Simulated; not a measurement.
# Al8Cu4Mg4, LDA: a self-consistent calculation at fixed positions

Program: an electronic-structure code (development build), plane waves with its own PAW datasets. The cell is a slab in vacuum. It was generated, and needn't be a real material.

## Input

Lengths are in Å, energies in eV and positions fractional. Keys for the starting density, mixing and convergence are left out.

```yaml
crystal:
  lattice:
    - [6.853519, 0.0, 0.0]
    - [-0.013437, -4.950865, 0.0]
    - [0.0, 0.0, 23.45473369]
  atoms:
    - { symbol: Al, position: [0.93068, 0.526768, 0.48755078] }
    - { symbol: Al, position: [0.903532, 0.881775, 0.63759981] }
    - { symbol: Al, position: [0.441772, 0.799534, 0.36240019] }
    - { symbol: Al, position: [0.436802, 0.053487, 0.51541172] }
    - { symbol: Al, position: [0.093174, 0.758664, 0.37196688] }
    - { symbol: Al, position: [0.041109, 0.091047, 0.52426114] }
    - { symbol: Al, position: [0.5549, 0.566984, 0.47349431] }
    - { symbol: Al, position: [0.554781, 0.881166, 0.63476193] }
    - { symbol: Cu, position: [0.756534, 0.528815, 0.39065853] }
    - { symbol: Cu, position: [0.730114, 0.840863, 0.548227] }
    - { symbol: Cu, position: [0.236526, 0.780916, 0.46180285] }
    - { symbol: Cu, position: [0.248667, 0.122466, 0.61386796] }
    - { symbol: Mg, position: [0.744015, 0.069818, 0.42858394] }
    - { symbol: Mg, position: [0.752201, 0.357346, 0.59125492] }
    - { symbol: Mg, position: [0.269356, 0.248507, 0.41385936] }
    - { symbol: Mg, position: [0.25164, 0.611038, 0.57417294] }
kpoints:
  mp_grid: { grid: [3, 4, 1], shift: [0.0, 0.0, 0.0] }
magnetization:
  spin_polarized: false
scf:
  occupations: { method: fermi_dirac, width: 0.1182 }
  lower_state_search: "off"
hamiltonian:
  pseudopotentials: { kind: paw }
  xc: lda
efield:
  axis: 3
  dipole_correction: true
  amplitude: -0.159
basis:
  ecutwfc: 420
```

## Result

- Free energy: -37927.4298 eV per cell, -2370.4644 eV per atom (its zero depends on the PAW datasets)
- Energy extrapolated to zero smearing: -37927.2594 eV per cell
- Valence electrons: 140
- k-points at the start of the run: 7
- Spin: not polarised

Electrons near each atom are the smooth valence density's integral over a sphere (radii in Å: Al 1.40, Cu 1.40, Mg 1.40). The spheres may overlap, only waves up to 11 Å⁻¹ are summed, and the values aren't ionic charges.

| Atom | Electrons |
|---|---|
| Al 1 | 2.32 |
| Al 2 | 2.07 |
| Al 3 | 2.01 |
| Al 4 | 2.32 |
| Al 5 | 2.11 |
| Al 6 | 2.30 |
| Al 7 | 2.32 |
| Al 8 | 2.15 |
| Cu 9 | 18.57 |
| Cu 10 | 18.99 |
| Cu 11 | 19.02 |
| Cu 12 | 18.51 |
| Mg 13 | 9.02 |
| Mg 14 | 9.01 |
| Mg 15 | 9.01 |
| Mg 16 | 9.01 |

Long-wave Fourier components of the smooth valence density, as its integral over the cell times exp(-iG·r), in electrons:

| h k l | d, Å | Re | Im |
|---|---|---|---|
| 0 0 1 | 23.455 | -119 | 2.14 |
| 0 0 2 | 11.727 | 67.5 | -2.70 |
| 0 0 3 | 7.818 | -9.30 | 1.35 |
| 1 0 0 | 6.854 | -1.71 | 0.23 |
| 1 0 1 | 6.578 | 10.9 | -0.41 |
| 1 0 -1 | 6.578 | -8.01 | 0.18 |
| 1 0 2 | 5.917 | -12.7 | 0.42 |
| 1 0 -2 | 5.917 | 11.1 | -1.10 |
| 0 0 4 | 5.864 | -32.8 | 1.01 |
| 1 0 3 | 5.154 | 3.82 | 0.08 |
| 1 0 -3 | 5.154 | -3.47 | 2.73 |
| 0 1 0 | 4.951 | 6.80 | 14.0 |
| 0 1 1 | 4.844 | -1.15 | -1.62 |
| 0 1 -1 | 4.844 | -12.4 | -28.8 |

This state isn't known to be the ground state.
